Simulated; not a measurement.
# Na2B2F8, PBE: a self-consistent calculation at fixed positions

Program: an electronic-structure code (development build), plane waves with its own PAW datasets. The cell matches entry 9007507 of the Crystallography Open Database, at 1.020 times its volume per atom.

## Input

Lengths are in Å, energies in eV and positions fractional. Keys for the starting density, mixing and convergence are left out.

```yaml
crystal:
  lattice:
    - [3.44129, 3.151915, 0.0]
    - [3.44129, -3.151915, 0.0]
    - [0.0, 0.0, -6.837077]
  atoms:
    - { symbol: Na, position: [0.6552, 0.3448, 0.75] }
    - { symbol: Na, position: [0.3448, 0.6552, 0.25] }
    - { symbol: B, position: [0.1608, 0.8392, 0.75] }
    - { symbol: B, position: [0.8392, 0.1608, 0.25] }
    - { symbol: F, position: [0.292, 0.708, 0.9154] }
    - { symbol: F, position: [0.708, 0.292, 0.4154] }
    - { symbol: F, position: [0.708, 0.292, 0.0846] }
    - { symbol: F, position: [0.292, 0.708, 0.5846] }
    - { symbol: F, position: [0.1956, 0.1332, 0.75] }
    - { symbol: F, position: [0.8044, 0.8668, 0.25] }
    - { symbol: F, position: [0.1332, 0.1956, 0.25] }
    - { symbol: F, position: [0.8668, 0.8044, 0.75] }
kpoints:
  mp_grid: { grid: [4, 4, 3], shift: [0.0, 0.0, 0.5] }
magnetization:
  spin_polarized: false
scf:
  occupations: { method: fermi_dirac }
  lower_state_search: "off"
hamiltonian:
  pseudopotentials: { kind: paw }
  xc: pbe
basis:
  ecutwfc: 420
```

## Result

- Free energy: -9764.7788 eV per cell, -813.7316 eV per atom (its zero depends on the PAW datasets)
- Energy extrapolated to zero smearing: -9764.7788 eV per cell
- Valence electrons: 80
- k-points at the start of the run: 14
- Spin: not polarised

Electrons near each atom are the smooth valence density's integral over a sphere (radii in Å: Na 1.40, B 1.15, F 0.96). The spheres may overlap, only waves up to 11 Å⁻¹ are summed, and the values aren't ionic charges.

| Atom | Electrons |
|---|---|
| Na 1 | 8.24 |
| Na 2 | 8.24 |
| B 3 | 6.15 |
| B 4 | 6.15 |
| F 5 | 6.85 |
| F 6 | 6.85 |
| F 7 | 6.85 |
| F 8 | 6.85 |
| F 9 | 6.84 |
| F 10 | 6.84 |
| F 11 | 6.84 |
| F 12 | 6.84 |

Long-wave Fourier components of the smooth valence density, as its integral over the cell times exp(-iG·r), in electrons:

| h k l | d, Å | Re | Im |
|---|---|---|---|
| 1 0 0 | 4.649 | -0.45 | 0.00 |
| 0 1 0 | 4.649 | -0.45 | 0.00 |
| 1 0 1 | 3.844 | 4.87 | 0.00 |
| 1 0 -1 | 3.844 | -4.87 | 0.00 |
| 0 1 1 | 3.844 | -4.87 | 0.00 |
| 0 1 -1 | 3.844 | 4.87 | 0.00 |
| 1 1 0 | 3.441 | 28.8 | 0.00 |
| 0 0 2 | 3.418 | -28.4 | 0.00 |
| 1 -1 0 | 3.152 | -4.66 | 0.00 |
| 1 -1 1 | 2.862 | 16.6 | 0.00 |
| 1 -1 -1 | 2.862 | -16.6 | 0.00 |
| 0 1 2 | 2.754 | -6.93 | 0.00 |
| 0 1 -2 | 2.754 | -6.93 | 0.00 |
| 1 0 2 | 2.754 | -6.93 | 0.00 |

This state isn't known to be the ground state.
